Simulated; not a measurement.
# KF, a composed functional: a self-consistent calculation at fixed positions

Program: an electronic-structure code (development build), plane waves with its own PAW datasets. The cell is strained, with displaced atoms. It was generated, and needn't be a real material.

## Input

Lengths are in Å, energies in eV and positions fractional. Keys for the starting density, mixing and convergence are left out.

```yaml
crystal:
  lattice:
    - [0.010088, 2.646104, 2.742918]
    - [2.729525, -0.01036, 2.763366]
    - [2.741334, 2.678361, -0.022169]
  atoms:
    - { symbol: K, position: [0.998738, 0.015478, 0.966133] }
    - { symbol: F, position: [0.507475, 0.475761, 0.536141] }
kpoints:
  mp_grid: { grid: [4, 3, 3], shift: [0, 0, 0] }
magnetization:
  spin_polarized: false
scf:
  occupations: { method: fermi_dirac }
hamiltonian:
  pseudopotentials: { kind: paw }
  xc: { preset: r2scan0, exx: 0.233 }
basis:
  ecutwfc: 500
```

## Result

The hybrid ran on the mesh above. Its free energy and density were then corrected to a 6×6×6 mesh, by adding the change that an r2SCAN run showed between the two meshes.

- Free energy: -2354.6138 eV per cell, -1177.3069 eV per atom (its zero depends on the PAW datasets)
- Valence electrons: 16
- k-points at the start of the run: 19
- Spin: not polarised

Electrons near each atom are the smooth valence density's integral over a sphere (radii in Å: K 1.40, F 0.96). The spheres may overlap, only waves up to 11 Å⁻¹ are summed, and the values aren't ionic charges.

| Atom | Electrons |
|---|---|
| K 1 | 7.85 |
| F 2 | 6.74 |

Long-wave Fourier components of the smooth valence density, as its integral over the cell times exp(-iG·r), in electrons:

| h k l | d, Å | Re | Im |
|---|---|---|---|
| 0 0 1 | 3.166 | -0.45 | 2.42 |
| 0 1 0 | 3.148 | -0.44 | -1.38 |
| 1 1 1 | 3.132 | -0.49 | 1.34 |
| 1 0 0 | 3.116 | -0.49 | 0.31 |
| 1 1 0 | 2.764 | 10.0 | 0.15 |
| 0 1 1 | 2.730 | 9.91 | 0.13 |
| 1 0 1 | 2.667 | 9.46 | -0.44 |
| 1 0 -1 | 1.943 | 6.50 | 0.13 |
| 1 2 1 | 1.942 | 6.62 | 0.19 |
| 0 1 -1 | 1.935 | 6.18 | 0.59 |
| 1 1 2 | 1.916 | 6.11 | -0.42 |
| 2 1 1 | 1.904 | 6.34 | -0.29 |
| 1 -1 0 | 1.900 | 6.31 | -0.47 |
| 1 1 -1 | 1.668 | -1.11 | -1.59 |

This state isn't known to be the ground state.
